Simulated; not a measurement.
# LaSi3Ir, a composed functional: a self-consistent calculation at fixed positions

Program: an electronic-structure code (development build), plane waves with its own PAW datasets. The cell matches entry 1534501 of the Crystallography Open Database, at 1.002 times its volume per atom.

## Input

Lengths are in Å, energies in eV and positions fractional. Keys for the starting density, mixing and convergence are left out.

```yaml
crystal:
  lattice:
    - [0.0, 4.280969, 0.0]
    - [4.280969, 0.0, 0.0]
    - [2.140485, 2.140485, -4.918411]
  atoms:
    - { symbol: La, position: [0.0, 0.0, 0.0] }
    - { symbol: Si, position: [0.7615, 0.2615, 0.477] }
    - { symbol: Si, position: [0.2615, 0.7615, 0.477] }
    - { symbol: Ir, position: [0.6553, 0.6553, 0.6894] }
    - { symbol: Si, position: [0.4112, 0.4112, 0.1776] }
kpoints:
  mp_grid: { grid: [5, 5, 4], shift: [0.5, 0.5, 0.0] }
magnetization:
  spin_polarized: false
scf:
  occupations: { method: fermi_dirac }
  lower_state_search: "off"
hamiltonian:
  pseudopotentials: { kind: paw }
  xc: { exchange: { rpbe: 0.42, slater: 0.58 }, correlation: lda }
basis:
  ecutwfc: 420
```

## Result

- Free energy: -19887.3768 eV per cell, -3977.4754 eV per atom (its zero depends on the PAW datasets)
- Energy extrapolated to zero smearing: -19887.3500 eV per cell
- Valence electrons: 40
- k-points at the start of the run: 33
- Spin: not polarised

Electrons near each atom are the smooth valence density's integral over a sphere (radii in Å: La 1.40, Si 1.40, Ir 1.40). The spheres may overlap, only waves up to 11 Å⁻¹ are summed, and the values aren't ionic charges.

| Atom | Electrons |
|---|---|
| La 1 | 8.28 |
| Si 2 | 3.66 |
| Si 3 | 3.66 |
| Ir 4 | 16.40 |
| Si 5 | 3.60 |

Long-wave Fourier components of the smooth valence density, as its integral over the cell times exp(-iG·r), in electrons:

| h k l | d, Å | Re | Im |
|---|---|---|---|
| 0 0 1 | 4.918 | -1.70 | 9.82 |
| 0 1 0 | 3.925 | -2.72 | 9.26 |
| 1 0 0 | 3.925 | -2.72 | 9.26 |
| 0 1 1 | 3.925 | -2.72 | -9.26 |
| 1 0 1 | 3.925 | -2.72 | -9.26 |
| 1 -1 0 | 3.027 | 13.0 | 0.00 |
| 1 1 1 | 3.027 | 13.0 | 0.00 |
| 0 1 -1 | 2.603 | 11.4 | 1.10 |
| 1 0 -1 | 2.603 | 11.4 | 1.10 |
| 0 1 2 | 2.603 | 11.4 | -1.10 |
| 1 0 2 | 2.603 | 11.4 | -1.10 |
| 1 1 0 | 2.578 | 1.33 | -7.39 |
| 1 -1 1 | 2.578 | 1.34 | 7.39 |
| 1 -1 -1 | 2.578 | 1.34 | -7.39 |

This state isn't known to be the ground state.
